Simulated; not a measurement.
# O6Pb2TeMg, PBE: a self-consistent calculation at fixed positions

Program: an electronic-structure code (development build), plane waves with its own PAW datasets. The cell matches entry 1008899 of the Crystallography Open Database, at 1.024 times its volume per atom.

## Input

Lengths are in Å, energies in eV and positions fractional. Keys for the starting density, mixing and convergence are left out.

```yaml
crystal:
  lattice:
    - [0.0, 4.023622, 4.023622]
    - [4.023622, 0.0, 4.023622]
    - [4.023622, 4.023622, 0.0]
  atoms:
    - { symbol: O, position: [0.7393, 0.2607, 0.2607] }
    - { symbol: O, position: [0.2607, 0.7393, 0.2607] }
    - { symbol: O, position: [0.2607, 0.7393, 0.7393] }
    - { symbol: O, position: [0.7393, 0.2607, 0.7393] }
    - { symbol: O, position: [0.2607, 0.2607, 0.7393] }
    - { symbol: O, position: [0.7393, 0.7393, 0.2607] }
    - { symbol: Pb, position: [0.25, 0.25, 0.25] }
    - { symbol: Pb, position: [0.75, 0.75, 0.75] }
    - { symbol: Te, position: [0.5, 0.5, 0.5] }
    - { symbol: Mg, position: [0.0, 0.0, 0.0] }
kpoints:
  mp_grid: { grid: [4, 4, 4], shift: [0.0, 0.0, 0.0] }
magnetization:
  spin_polarized: false
scf:
  occupations: { method: gaussian, width: 0.0104 }
  lower_state_search: "off"
hamiltonian:
  pseudopotentials: { kind: paw }
  xc: pbe
basis:
  ecutwfc: 420
```

## Result

- Free energy: -36120.4529 eV per cell, -3612.0453 eV per atom (its zero depends on the PAW datasets)
- Energy extrapolated to zero smearing: -36120.4529 eV per cell
- Valence electrons: 90
- k-points at the start of the run: 8
- Spin: not polarised

Electrons near each atom are the smooth valence density's integral over a sphere (radii in Å: O 0.95, Pb 1.40, Te 1.40, Mg 1.40). The spheres may overlap, only waves up to 11 Å⁻¹ are summed, and the values aren't ionic charges.

| Atom | Electrons |
|---|---|
| O 1 | 5.73 |
| O 2 | 5.73 |
| O 3 | 5.73 |
| O 4 | 5.73 |
| O 5 | 5.73 |
| O 6 | 5.73 |
| Pb 7 | 11.74 |
| Pb 8 | 11.74 |
| Te 9 | 15.37 |
| Mg 10 | 9.46 |

Long-wave Fourier components of the smooth valence density, as its integral over the cell times exp(-iG·r), in electrons:

| h k l | d, Å | Re | Im |
|---|---|---|---|
| 0 0 1 | 4.646 | -5.97 | 0.00 |
| 0 1 0 | 4.646 | -5.97 | 0.00 |
| 1 0 0 | 4.646 | -5.97 | 0.00 |
| 1 1 1 | 4.646 | -5.97 | 0.00 |
| 0 1 1 | 4.024 | 10.6 | 0.00 |
| 1 0 1 | 4.024 | 10.6 | 0.00 |
| 1 1 0 | 4.024 | 10.6 | 0.00 |
| 0 1 -1 | 2.845 | 21.1 | 0.00 |
| 1 0 -1 | 2.845 | 21.1 | 0.00 |
| 1 1 2 | 2.845 | 21.1 | 0.00 |
| 1 2 1 | 2.845 | 21.1 | 0.00 |
| 1 -1 0 | 2.845 | 21.1 | 0.00 |
| 2 1 1 | 2.845 | 21.1 | 0.00 |
| 0 1 2 | 2.426 | -0.62 | 0.00 |

This state isn't known to be the ground state.
